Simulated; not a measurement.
# CaAu2Ge2, a composed functional: a self-consistent calculation at fixed positions

Program: an electronic-structure code (development build), plane waves with its own PAW datasets. The cell is strained, with displaced atoms. It was generated, and needn't be a real material.

## Input

Lengths are in Å, energies in eV and positions fractional. Keys for the starting density, mixing and convergence are left out.

```yaml
crystal:
  lattice:
    - [0.020433, 4.380485, 0.008023]
    - [4.406748, 0.020433, -0.001623]
    - [2.215465, 2.191195, -5.080668]
  atoms:
    - { symbol: Ca, position: [0.004139, 0.975779, 0.990305] }
    - { symbol: Au, position: [0.721985, 0.216444, 0.523727] }
    - { symbol: Au, position: [0.199795, 0.744411, 0.52068] }
    - { symbol: Ge, position: [0.376262, 0.417412, 0.216828] }
    - { symbol: Ge, position: [0.623419, 0.596878, 0.763391] }
kpoints:
  mp_grid: { grid: [3, 3, 2], shift: [0, 0, 0] }
magnetization:
  spin_polarized: false
scf:
  occupations: { method: fermi_dirac }
hamiltonian:
  pseudopotentials: { kind: paw }
  xc:
    exchange: pbe
    correlation: pbe
    exx: { coeff: 0.407, omega: 0.128 }
basis:
  ecutwfc: 420
```

## Result

The hybrid ran on the mesh above. Its free energy and density were then corrected to a 5×5×4 mesh, by adding the change that a PBE run showed between the two meshes.

- Free energy: -36721.2047 eV per cell, -7344.2409 eV per atom (its zero depends on the PAW datasets)
- Valence electrons: 76
- k-points at the start of the run: 10
- Spin: not polarised

Electrons near each atom are the smooth valence density's integral over a sphere (radii in Å: Ca 1.40, Au 1.40, Ge 1.40). The spheres may overlap, only waves up to 11 Å⁻¹ are summed, and the values aren't ionic charges.

| Atom | Electrons |
|---|---|
| Ca 1 | 8.35 |
| Au 2 | 18.04 |
| Au 3 | 18.05 |
| Ge 4 | 13.08 |
| Ge 5 | 13.38 |

Long-wave Fourier components of the smooth valence density, as its integral over the cell times exp(-iG·r), in electrons:

| h k l | d, Å | Re | Im |
|---|---|---|---|
| 0 0 1 | 5.084 | -20.2 | 5.13 |
| 0 1 1 | 4.044 | -10.1 | 1.27 |
| 0 1 0 | 4.042 | -9.55 | 2.19 |
| 1 0 0 | 4.028 | -7.11 | 0.27 |
| 1 0 1 | 4.018 | -13.1 | -1.12 |
| 1 1 1 | 3.121 | 1.60 | -4.12 |
| 1 -1 0 | 3.092 | 1.10 | -3.07 |
| 0 1 2 | 2.688 | 18.0 | 2.07 |
| 0 1 -1 | 2.686 | 10.2 | -0.85 |
| 1 0 -1 | 2.685 | 14.4 | -1.57 |
| 1 0 2 | 2.676 | 15.4 | 1.49 |
| 1 1 0 | 2.662 | 28.5 | 8.00 |
| 1 1 2 | 2.657 | 26.7 | 3.20 |
| 1 -1 -1 | 2.646 | 23.4 | 4.19 |

This state isn't known to be the ground state.
